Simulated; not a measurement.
# Co4B2, a composed functional: a self-consistent calculation at fixed positions

Program: an electronic-structure code (development build), plane waves with its own PAW datasets. The cell is a known structure type with other elements put in, at an estimated volume. It was generated, and needn't be a real material.

## Input

Lengths are in Å, energies in eV and positions fractional. Keys for the starting density, mixing and convergence are left out.

```yaml
crystal:
  lattice:
    - [-2.4959938, 2.4959938, 2.12309816]
    - [2.4959938, -2.4959938, 2.12309816]
    - [2.4959938, 2.4959938, -2.12309816]
  atoms:
    - { symbol: Co, position: [0.417, 0.417, 0.334], spin: 3.0 }
    - { symbol: Co, position: [0.583, 0.917, 0.0], spin: 3.0 }
    - { symbol: Co, position: [0.083, 0.083, 0.666], spin: 3.0 }
    - { symbol: Co, position: [0.917, 0.583, 0.0], spin: 3.0 }
    - { symbol: B, position: [0.0, 0.5, 0.5] }
    - { symbol: B, position: [0.5, 0.0, 0.5] }
kpoints:
  mp_grid: { grid: [6, 6, 5], shift: [0, 0, 0] }
magnetization:
  spin_polarized: true
scf:
  occupations: { method: fermi_dirac }
hamiltonian:
  pseudopotentials: { kind: paw }
  xc: { exchange: pbe, correlation: pbe, exx: { coeff: 0.079 } }
basis:
  ecutwfc: 420
```

## Result

- Free energy: -20815.0074 eV per cell, -3469.1679 eV per atom (its zero depends on the PAW datasets)
- Energy extrapolated to zero smearing: -20814.9712 eV per cell
- Valence electrons: 74
- k-points at the start of the run: 55
- Spin: collinear
- Total spin moment of the cell: about 5.3 μB

Electrons near each atom are the smooth valence density's integral over a sphere (radii in Å: Co 1.39, B 1.15). The spheres may overlap, only waves up to 11 Å⁻¹ are summed, and the values aren't ionic charges. The spin moments are the program's own, from other spheres that don't overlap.

| Atom | Electrons | Spin moment, μB |
|---|---|---|
| Co 1 | 17.34 | 1.41 |
| Co 2 | 17.34 | 1.41 |
| Co 3 | 17.34 | 1.41 |
| Co 4 | 17.34 | 1.41 |
| B 5 | 3.15 | -0.07 |
| B 6 | 3.15 | -0.07 |

Long-wave Fourier components of the smooth valence density, as its integral over the cell times exp(-iG·r), in electrons:

| h k l | d, Å | Re | Im |
|---|---|---|---|
| 0 0 1 | 3.530 | 10.1 | 0.00 |
| 1 -1 0 | 3.530 | 10.1 | 0.00 |
| 1 -1 1 | 2.496 | -20.9 | 0.00 |
| 1 -1 -1 | 2.496 | -20.9 | 0.00 |
| 1 1 -1 | 2.123 | -38.8 | 0.00 |
| 0 1 1 | 1.976 | 0.00 | 28.3 |
| 0 1 -2 | 1.976 | 0.00 | 28.3 |
| 1 0 1 | 1.976 | 0.00 | 28.3 |
| 1 0 -2 | 1.976 | 0.00 | 28.3 |
| 1 -2 0 | 1.976 | 0.00 | 28.3 |
| 1 -2 1 | 1.976 | 0.00 | 28.3 |
| 2 -1 0 | 1.976 | 0.00 | -28.3 |
| 2 -1 -1 | 1.976 | 0.00 | -28.3 |
| 0 2 -1 | 1.819 | -9.27 | 0.00 |

This state isn't known to be the ground state.
